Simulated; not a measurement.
# SrAs2Cu4, HSE06: a self-consistent calculation at fixed positions

Program: an electronic-structure code (development build), plane waves with its own PAW datasets. The cell matches entry 1521016 of the Crystallography Open Database, at 1.001 times its volume per atom.

## Input

Lengths are in Å, energies in eV and positions fractional. Keys for the starting density, mixing and convergence are left out.

```yaml
crystal:
  lattice:
    - [2.102472, 3.641584, 0.0]
    - [-2.102472, 3.641584, 0.0]
    - [0.0, -2.427723, 7.820947]
  atoms:
    - { symbol: Sr, position: [0.0, 0.0, 0.0] }
    - { symbol: As, position: [0.2474, 0.2474, 0.7422] }
    - { symbol: As, position: [0.7526, 0.7526, 0.2578] }
    - { symbol: Cu, position: [0.1434, 0.1434, 0.4302] }
    - { symbol: Cu, position: [0.8566, 0.8566, 0.5698] }
    - { symbol: Cu, position: [0.4385, 0.4385, 0.3155] }
    - { symbol: Cu, position: [0.5615, 0.5615, 0.6845] }
kpoints:
  mp_grid: { grid: [3, 3, 1], shift: [0, 0, 0] }
magnetization:
  spin_polarized: false
scf:
  occupations: { method: fermi_dirac }
hamiltonian:
  pseudopotentials: { kind: paw }
  xc: hse06
basis:
  ecutwfc: 420
```

## Result

The hybrid ran on the mesh above. Its free energy and density were then corrected to a 5×5×3 mesh, by adding the change that a PBE run showed between the two meshes.

- Free energy: -39761.2274 eV per cell, -5680.1753 eV per atom (its zero depends on the PAW datasets)
- Valence electrons: 116
- k-points at the start of the run: 4
- Spin: not polarised

Electrons near each atom are the smooth valence density's integral over a sphere (radii in Å: Sr 1.40, As 1.40, Cu 1.40). The spheres may overlap, only waves up to 11 Å⁻¹ are summed, and the values aren't ionic charges.

| Atom | Electrons |
|---|---|
| Sr 1 | 8.04 |
| As 2 | 14.32 |
| As 3 | 14.32 |
| Cu 4 | 18.68 |
| Cu 5 | 18.68 |
| Cu 6 | 18.69 |
| Cu 7 | 18.69 |

Long-wave Fourier components of the smooth valence density, as its integral over the cell times exp(-iG·r), in electrons:

| h k l | d, Å | Re | Im |
|---|---|---|---|
| 0 0 1 | 7.821 | -40.2 | 0.00 |
| 0 0 2 | 3.910 | -18.6 | 0.00 |
| 0 1 0 | 3.599 | -3.65 | 0.00 |
| 1 0 0 | 3.599 | -3.65 | 0.00 |
| 1 1 -1 | 3.599 | -3.64 | 0.00 |
| 0 1 -1 | 3.478 | -1.54 | 0.00 |
| 1 0 -1 | 3.478 | -1.54 | 0.00 |
| 1 1 0 | 3.478 | -1.52 | 0.00 |
| 0 1 1 | 3.094 | -0.48 | 0.00 |
| 1 0 1 | 3.094 | -0.48 | 0.00 |
| 1 1 -2 | 3.094 | -0.50 | 0.00 |
| 0 1 -2 | 2.877 | 10.2 | 0.00 |
| 1 0 -2 | 2.877 | 10.2 | 0.00 |
| 1 1 1 | 2.877 | 10.2 | 0.00 |

This state isn't known to be the ground state.
